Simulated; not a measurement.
# Li2Ir2B2O6, r2SCAN: a self-consistent calculation at fixed positions

Program: an electronic-structure code (development build), plane waves with its own PAW datasets. The cell is a known structure type with other elements put in, then strained and with its atoms displaced. It was generated, and needn't be a real material.

## Input

Lengths are in Å, energies in eV and positions fractional. Keys for the starting density, mixing and convergence are left out.

```yaml
crystal:
  lattice:
    - [4.790218, 0.009214, 0.026461]
    - [2.359151, 4.239568, -0.028615]
    - [1.918872, 1.489939, 5.639097]
  atoms:
    - { symbol: Li, position: [0.715234, 0.151319, 0.171779] }
    - { symbol: Li, position: [0.255496, 0.8545, 0.841464] }
    - { symbol: Ir, position: [0.328474, 0.736116, 0.364049] }
    - { symbol: Ir, position: [0.601245, 0.266957, 0.666649] }
    - { symbol: B, position: [0.049467, 0.433914, 0.257558] }
    - { symbol: B, position: [0.923577, 0.601446, 0.711498] }
    - { symbol: O, position: [0.127102, 0.684598, 0.217169] }
    - { symbol: O, position: [0.878589, 0.305958, 0.789791] }
    - { symbol: O, position: [0.328137, 0.0927, 0.253769] }
    - { symbol: O, position: [0.701178, 0.89013, 0.736371] }
    - { symbol: O, position: [0.259486, 0.558592, 0.657223] }
    - { symbol: O, position: [0.711797, 0.443264, 0.345478] }
kpoints:
  mp_grid: { grid: [5, 5, 3], shift: [0.5, 0.0, 0.0] }
magnetization:
  spin_polarized: false
scf:
  occupations: { method: fermi_dirac }
  lower_state_search: "off"
hamiltonian:
  pseudopotentials: { kind: paw }
  xc: r2scan
basis:
  ecutwfc: 500
```

## Result

- Free energy: -28007.8333 eV per cell, -2333.9861 eV per atom (its zero depends on the PAW datasets)
- Energy extrapolated to zero smearing: -28007.7509 eV per cell
- Valence electrons: 82
- k-points at the start of the run: 38
- Spin: not polarised

Electrons near each atom are the smooth valence density's integral over a sphere (radii in Å: Li 1.40, Ir 1.40, B 1.15, O 0.95). The spheres may overlap, only waves up to 11 Å⁻¹ are summed, and the values aren't ionic charges.

| Atom | Electrons |
|---|---|
| Li 1 | 3.28 |
| Li 2 | 3.08 |
| Ir 3 | 19.49 |
| Ir 4 | 19.31 |
| B 5 | 4.43 |
| B 6 | 5.18 |
| O 7 | 6.26 |
| O 8 | 5.99 |
| O 9 | 6.18 |
| O 10 | 6.45 |
| O 11 | 6.70 |
| O 12 | 6.26 |

Long-wave Fourier components of the smooth valence density, as its integral over the cell times exp(-iG·r), in electrons:

| h k l | d, Å | Re | Im |
|---|---|---|---|
| 0 0 1 | 5.643 | -18.9 | 1.42 |
| 1 0 0 | 4.117 | -11.4 | -3.18 |
| 0 1 0 | 4.105 | -7.96 | 0.47 |
| 1 1 1 | 3.971 | -23.5 | -3.38 |
| 1 1 0 | 3.825 | 18.7 | 5.27 |
| 0 1 1 | 3.793 | 21.6 | -2.61 |
| 1 0 1 | 3.644 | -8.86 | 0.59 |
| 1 0 -1 | 3.078 | 25.8 | 4.21 |
| 0 1 -1 | 2.989 | -6.60 | -1.90 |
| 1 1 2 | 2.871 | 22.2 | 1.21 |
| 0 0 2 | 2.821 | -28.9 | 0.87 |
| 1 1 -1 | 2.711 | 1.12 | -0.25 |
| 0 1 2 | 2.649 | -11.1 | 2.78 |
| 1 0 2 | 2.545 | 6.80 | -0.20 |

This state isn't known to be the ground state.
